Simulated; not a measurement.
# EuOs5, HSE06: a self-consistent calculation at fixed positions

Program: an electronic-structure code (development build), plane waves with its own PAW datasets. The cell is a known structure type with other elements put in, at an estimated volume. It was generated, and needn't be a real material.

## Input

Lengths are in Å, energies in eV and positions fractional. Keys for the starting density, mixing and convergence are left out.

```yaml
crystal:
  lattice:
    - [0.0, 3.46923877, 3.46923877]
    - [3.46923877, 0.0, 3.46923877]
    - [3.46923877, 3.46923877, 0.0]
  atoms:
    - { symbol: Eu, position: [0.0, 0.0, 0.0], spin: 7.0 }
    - { symbol: Os, position: [0.625, 0.625, 0.625], spin: -2.0 }
    - { symbol: Os, position: [0.125, 0.625, 0.625], spin: 2.0 }
    - { symbol: Os, position: [0.625, 0.625, 0.125], spin: -2.0 }
    - { symbol: Os, position: [0.625, 0.125, 0.625], spin: 2.0 }
    - { symbol: Os, position: [0.25, 0.25, 0.25], spin: -2.0 }
kpoints:
  mp_grid: { grid: [3, 3, 3], shift: [0, 0, 0] }
magnetization:
  spin_polarized: true
scf:
  occupations: { method: fermi_dirac }
hamiltonian:
  pseudopotentials: { kind: paw }
  xc: hse06
basis:
  ecutwfc: 420
```

## Result

The hybrid ran on the mesh above. Its free energy and density were then corrected to a 5×5×5 mesh, by adding the change that a PBE run showed between the two meshes.

- Free energy: -65690.5796 eV per cell, -10948.4299 eV per atom (its zero depends on the PAW datasets)
- Valence electrons: 97
- Spin: collinear
- Total spin moment of the cell: about 4.7 μB

Electrons near each atom are the smooth valence density's integral over a sphere (radii in Å: Eu 1.40, Os 1.40). The spheres may overlap, only waves up to 11 Å⁻¹ are summed, and the values aren't ionic charges. The spin moments are the program's own, from other spheres that don't overlap.

| Atom | Electrons | Spin moment, μB |
|---|---|---|
| Eu 1 | 15.37 | 6.09 |
| Os 2 | 15.81 | -0.31 |
| Os 3 | 15.81 | -0.31 |
| Os 4 | 15.81 | -0.31 |
| Os 5 | 15.81 | -0.31 |
| Os 6 | 14.91 | -0.29 |

Long-wave Fourier components of the smooth valence density, as its integral over the cell times exp(-iG·r), in electrons:

| h k l | d, Å | Re | Im |
|---|---|---|---|
| 0 0 1 | 4.006 | -4.19 | 4.74 |
| 0 1 0 | 4.006 | -4.19 | 4.74 |
| 1 0 0 | 4.006 | -4.19 | 4.74 |
| 1 1 1 | 4.006 | -4.19 | -4.74 |
| 0 1 1 | 3.469 | 0.52 | 0.00 |
| 1 0 1 | 3.469 | 0.52 | 0.00 |
| 1 1 0 | 3.469 | 0.52 | 0.00 |
| 0 1 -1 | 2.453 | 14.7 | 0.00 |
| 1 0 -1 | 2.453 | 14.7 | 0.00 |
| 1 1 2 | 2.453 | 14.7 | 0.00 |
| 1 2 1 | 2.453 | 14.7 | 0.00 |
| 1 -1 0 | 2.453 | 14.7 | 0.00 |
| 2 1 1 | 2.453 | 14.7 | 0.00 |
| 1 1 -1 | 2.092 | 14.0 | -13.3 |

This state isn't known to be the ground state.
